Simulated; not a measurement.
# Pd2Dy2O4Ge4Mn12, PBE: a self-consistent calculation at fixed positions

Program: an electronic-structure code (development build), plane waves with its own PAW datasets. The cell is a stack of two films. It was generated, and needn't be a real material.

## Input

Lengths are in Å, energies in eV and positions fractional. Keys for the starting density, mixing and convergence are left out.

```yaml
crystal:
  lattice:
    - [3.62322, -0.00213, 0.06679]
    - [0.84522, -3.317447, -0.00441]
    - [0.551742, 0.175802, 29.90393]
  atoms:
    - { symbol: Pd, position: [0.775469, 0.622346, 0.200935] }
    - { symbol: Pd, position: [0.090602, 0.964575, 0.027366] }
    - { symbol: Dy, position: [0.429611, 0.275543, 0.116253] }
    - { symbol: Dy, position: [0.444652, 0.283085, 0.287059] }
    - { symbol: O, position: [0.776161, 0.616472, 0.143472] }
    - { symbol: O, position: [0.09992, 0.957577, 0.316248] }
    - { symbol: O, position: [0.78564, 0.606693, 0.25944] }
    - { symbol: O, position: [0.09786, 0.951628, 0.086632] }
    - { symbol: Ge, position: [0.673362, 0.197249, 0.396932] }
    - { symbol: Ge, position: [0.676016, 0.195756, 0.555004] }
    - { symbol: Ge, position: [0.669101, 0.203211, 0.714853] }
    - { symbol: Ge, position: [0.672711, 0.209333, 0.87245] }
    - { symbol: Mn, position: [0.667547, 0.703542, 0.477398] }
    - { symbol: Mn, position: [0.665091, 0.713547, 0.633781] }
    - { symbol: Mn, position: [0.686629, 0.697538, 0.790782] }
    - { symbol: Mn, position: [0.661045, 0.698604, 0.95045] }
    - { symbol: Mn, position: [0.170829, 0.709534, 0.397791] }
    - { symbol: Mn, position: [0.170705, 0.712064, 0.554861] }
    - { symbol: Mn, position: [0.170788, 0.702701, 0.712838] }
    - { symbol: Mn, position: [0.165246, 0.714679, 0.869681] }
    - { symbol: Mn, position: [0.176754, 0.206652, 0.475131] }
    - { symbol: Mn, position: [0.185756, 0.200205, 0.63237] }
    - { symbol: Mn, position: [0.174524, 0.196231, 0.791891] }
    - { symbol: Mn, position: [0.164598, 0.200887, 0.949668] }
kpoints:
  mp_grid: { grid: [5, 5, 1], shift: [0.5, 0.5, 0.0] }
magnetization:
  spin_polarized: false
scf:
  occupations: { method: fermi_dirac }
  lower_state_search: "off"
hamiltonian:
  pseudopotentials: { kind: paw }
  xc: pbe
basis:
  ecutwfc: 420
```

## Result

- Free energy: -101373.5321 eV per cell, -4223.8972 eV per atom (its zero depends on the PAW datasets)
- Energy extrapolated to zero smearing: -101372.3284 eV per cell
- Valence electrons: 336
- k-points at the start of the run: 13
- Spin: not polarised

Electrons near each atom are the smooth valence density's integral over a sphere (radii in Å: Pd 1.40, Dy 1.40, O 0.95, Ge 1.40, Mn 1.40). The spheres may overlap, only waves up to 11 Å⁻¹ are summed, and the values aren't ionic charges.

| Atom | Electrons |
|---|---|
| Pd 1 | 18.35 |
| Pd 2 | 17.56 |
| Dy 3 | 18.15 |
| Dy 4 | 18.21 |
| O 5 | 5.87 |
| O 6 | 5.60 |
| O 7 | 5.86 |
| O 8 | 5.82 |
| Ge 9 | 13.29 |
| Ge 10 | 13.38 |
| Ge 11 | 13.37 |
| Ge 12 | 13.35 |
| Mn 13 | 14.72 |
| Mn 14 | 14.74 |
| Mn 15 | 14.74 |
| Mn 16 | 14.61 |
| Mn 17 | 14.72 |
| Mn 18 | 14.84 |
| Mn 19 | 14.82 |
| Mn 20 | 14.82 |
| Mn 21 | 14.73 |
| Mn 22 | 14.76 |
| Mn 23 | 14.74 |
| Mn 24 | 14.76 |

Long-wave Fourier components of the smooth valence density, as its integral over the cell times exp(-iG·r), in electrons:

| h k l | d, Å | Re | Im |
|---|---|---|---|
| 0 0 1 | 29.887 | -11.0 | 25.3 |
| 0 0 2 | 14.944 | 4.74 | 3.72 |
| 0 0 3 | 9.962 | -10.5 | 2.12 |
| 0 0 4 | 7.472 | -1.22 | 7.68 |
| 0 0 5 | 5.977 | -7.13 | 0.54 |
| 0 0 6 | 4.981 | -15.0 | 22.1 |
| 0 0 7 | 4.270 | 11.7 | 15.1 |
| 0 0 8 | 3.736 | 6.98 | -9.81 |
| 1 0 0 | 3.509 | -1.81 | -4.63 |
| 1 0 1 | 3.500 | 15.7 | 7.77 |
| 1 0 -1 | 3.469 | 0.02 | -13.5 |
| 1 0 2 | 3.446 | 20.6 | -16.0 |
| 1 0 -2 | 3.387 | 10.8 | -21.6 |
| 1 0 3 | 3.350 | -8.94 | -28.1 |

This state isn't known to be the ground state.
